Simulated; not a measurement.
# SbF2, r2SCAN: a self-consistent calculation at fixed positions

Program: an electronic-structure code (development build), plane waves with its own PAW datasets. The system is an isolated atom, molecule or cluster in a periodic box.

## Input

Lengths are in Å, energies in eV and positions fractional. Keys for the starting density, mixing and convergence are left out.

```yaml
crystal:
  lattice:
    - [12.076001, 0.0, 0.0]
    - [0.0, 9.244386, 0.0]
    - [0.0, 0.0, 10.659853]
  atoms:
    - { symbol: Sb, position: [0.496914313, 0.505313861, 0.505710262] }
    - { symbol: F, position: [0.357645053, 0.467194053, 0.405157768] }
    - { symbol: F, position: [0.642354947, 0.532805947, 0.594842232] }
kpoints:
  mp_grid: { grid: [1, 1, 1], shift: [0.0, 0.0, 0.0] }
magnetization:
  spin_polarized: false
scf:
  occupations: { method: fermi_dirac }
  lower_state_search: "off"
hamiltonian:
  pseudopotentials: { kind: paw }
  xc: r2scan
basis:
  ecutwfc: 500
```

## Result

- Free energy: -8115.6359 eV per cell, -2705.2120 eV per atom (its zero depends on the PAW datasets)
- Energy extrapolated to zero smearing: -8115.5235 eV per cell
- Valence electrons: 29
- k-points at the start of the run: 1
- Spin: not polarised

Electrons near each atom are the smooth valence density's integral over a sphere (radii in Å: Sb 1.40, F 0.96). The spheres may overlap, only waves up to 11 Å⁻¹ are summed, and the values aren't ionic charges.

| Atom | Electrons |
|---|---|
| Sb 1 | 12.91 |
| F 2 | 6.68 |
| F 3 | 6.68 |

Long-wave Fourier components of the smooth valence density, as its integral over the cell times exp(-iG·r), in electrons:

| h k l | d, Å | Re | Im |
|---|---|---|---|
| 1 0 0 | 12.076 | -22.8 | -0.28 |
| 0 0 1 | 10.660 | -25.5 | 0.49 |
| 0 1 0 | 9.244 | -27.3 | 0.45 |
| 1 0 1 | 7.992 | 14.2 | -0.21 |
| 1 0 -1 | 7.992 | 26.6 | 0.74 |
| 1 1 0 | 7.340 | 19.2 | -0.18 |
| 1 -1 0 | 7.340 | 23.7 | 0.70 |
| 0 1 1 | 6.984 | 22.4 | -0.90 |
| 0 1 -1 | 6.984 | 25.7 | 0.03 |
| 1 1 1 | 6.046 | -10.6 | 0.62 |
| 1 1 -1 | 6.046 | -24.3 | -0.28 |
| 1 -1 1 | 6.046 | -16.2 | -0.22 |
| 1 -1 -1 | 6.046 | -25.9 | -1.11 |
| 2 0 0 | 6.038 | 9.38 | 0.50 |

This state isn't known to be the ground state.
